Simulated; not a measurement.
# LaIn, PBE: a self-consistent calculation at fixed positions

Program: an electronic-structure code (development build), plane waves with its own PAW datasets. The cell is a known structure type with other elements put in, at an estimated volume. It was generated, and needn't be a real material.

## Input

Lengths are in Å, energies in eV and positions fractional. Keys for the starting density, mixing and convergence are left out.

```yaml
crystal:
  lattice:
    - [0.0, 3.065891, 3.065891]
    - [3.065891, 0.0, 3.065891]
    - [3.065891, 3.065891, 0.0]
  atoms:
    - { symbol: La, position: [0.0, 0.0, 0.0] }
    - { symbol: In, position: [0.5, 0.5, 0.5] }
kpoints:
  mp_grid: { grid: [5, 5, 5], shift: [0.0, 0.0, 0.0] }
magnetization:
  spin_polarized: false
scf:
  occupations: { method: cold, width: 0.0118 }
  lower_state_search: "off"
hamiltonian:
  pseudopotentials: { kind: paw }
  xc: pbe
basis:
  ecutwfc: 420
```

## Result

- Free energy: -11847.6587 eV per cell, -5923.8293 eV per atom (its zero depends on the PAW datasets)
- Energy extrapolated to zero smearing: -11847.6587 eV per cell
- Valence electrons: 24
- k-points at the start of the run: 10
- Spin: not polarised

Electrons near each atom are the smooth valence density's integral over a sphere (radii in Å: La 1.40, In 1.40). The spheres may overlap, only waves up to 11 Å⁻¹ are summed, and the values aren't ionic charges.

| Atom | Electrons |
|---|---|
| La 1 | 8.31 |
| In 2 | 11.67 |

Long-wave Fourier components of the smooth valence density, as its integral over the cell times exp(-iG·r), in electrons:

| h k l | d, Å | Re | Im |
|---|---|---|---|
| 0 0 1 | 3.540 | -3.50 | 0.00 |
| 0 1 0 | 3.540 | -3.50 | 0.00 |
| 1 0 0 | 3.540 | -3.50 | 0.00 |
| 1 1 1 | 3.540 | -3.50 | 0.00 |
| 0 1 1 | 3.066 | 11.7 | 0.00 |
| 1 0 1 | 3.066 | 11.7 | 0.00 |
| 1 1 0 | 3.066 | 11.7 | 0.00 |
| 0 1 -1 | 2.168 | 7.17 | 0.00 |
| 1 0 -1 | 2.168 | 7.17 | 0.00 |
| 1 1 2 | 2.168 | 7.17 | 0.00 |
| 1 2 1 | 2.168 | 7.17 | 0.00 |
| 1 -1 0 | 2.168 | 7.17 | 0.00 |
| 2 1 1 | 2.168 | 7.17 | 0.00 |
| 0 1 2 | 1.849 | -3.15 | 0.00 |

This state isn't known to be the ground state.
